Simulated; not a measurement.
# Sn3Lu3Au3, r2SCAN: a self-consistent calculation at fixed positions

Program: an electronic-structure code (development build), plane waves with its own PAW datasets. The cell is a slab in vacuum. It was generated, and needn't be a real material.

## Input

Lengths are in Å, energies in eV and positions fractional. Keys for the starting density, mixing and convergence are left out.

```yaml
crystal:
  lattice:
    - [4.64294, 0.0, 0.0]
    - [2.320948, -4.000583, 0.0]
    - [0.0, 0.0, 26.32761575]
  atoms:
    - { symbol: Sn, position: [0.088824, 0.090871, 0.32285491] }
    - { symbol: Sn, position: [0.42868, 0.405208, 0.46474536] }
    - { symbol: Sn, position: [0.704511, 0.776363, 0.61347087] }
    - { symbol: Lu, position: [0.757967, 0.806155, 0.3957574] }
    - { symbol: Lu, position: [0.126866, 0.079785, 0.53608365] }
    - { symbol: Lu, position: [0.418426, 0.421478, 0.67714509] }
    - { symbol: Au, position: [0.419178, 0.403034, 0.35534471] }
    - { symbol: Au, position: [0.748327, 0.766024, 0.49673695] }
    - { symbol: Au, position: [0.061527, 0.094406, 0.63981065] }
kpoints:
  mp_grid: { grid: [5, 5, 1], shift: [0.0, 0.5, 0.0] }
magnetization:
  spin_polarized: false
scf:
  occupations: { method: fermi_dirac }
  lower_state_search: "off"
hamiltonian:
  pseudopotentials: { kind: paw }
  xc: r2scan
efield:
  axis: 3
  dipole_correction: true
basis:
  ecutwfc: 500
```

## Result

- Free energy: -101841.2859 eV per cell, -11315.6984 eV per atom (its zero depends on the PAW datasets)
- Energy extrapolated to zero smearing: -101841.2241 eV per cell
- Valence electrons: 174
- k-points at the start of the run: 13
- Spin: not polarised

Electrons near each atom are the smooth valence density's integral over a sphere (radii in Å: Sn 1.40, Lu 1.40, Au 1.40). The spheres may overlap, only waves up to 11 Å⁻¹ are summed, and the values aren't ionic charges.

| Atom | Electrons |
|---|---|
| Sn 1 | 12.21 |
| Sn 2 | 12.39 |
| Sn 3 | 12.41 |
| Lu 4 | 22.98 |
| Lu 5 | 22.91 |
| Lu 6 | 22.79 |
| Au 7 | 18.04 |
| Au 8 | 18.16 |
| Au 9 | 18.14 |

Long-wave Fourier components of the smooth valence density, as its integral over the cell times exp(-iG·r), in electrons:

| h k l | d, Å | Re | Im |
|---|---|---|---|
| 0 0 1 | 26.328 | -128 | 5.55 |
| 0 0 2 | 13.164 | 29.8 | -2.83 |
| 0 0 3 | 8.776 | 37.5 | -5.66 |
| 0 0 4 | 6.582 | -32.7 | 9.03 |
| 0 0 5 | 5.266 | -15.5 | -0.38 |
| 0 0 6 | 4.388 | 49.7 | -14.9 |
| 1 0 0 | 4.016 | -5.04 | -2.02 |
| 1 1 0 | 4.016 | -3.04 | 5.93 |
| 0 1 0 | 4.001 | 10.3 | -3.35 |
| 1 0 1 | 3.970 | 10.7 | -4.91 |
| 1 0 -1 | 3.970 | -10.8 | -4.94 |
| 1 1 1 | 3.970 | 18.9 | 11.6 |
| 1 1 -1 | 3.970 | 2.32 | -11.8 |
| 0 1 1 | 3.955 | -4.08 | -6.81 |

This state isn't known to be the ground state.
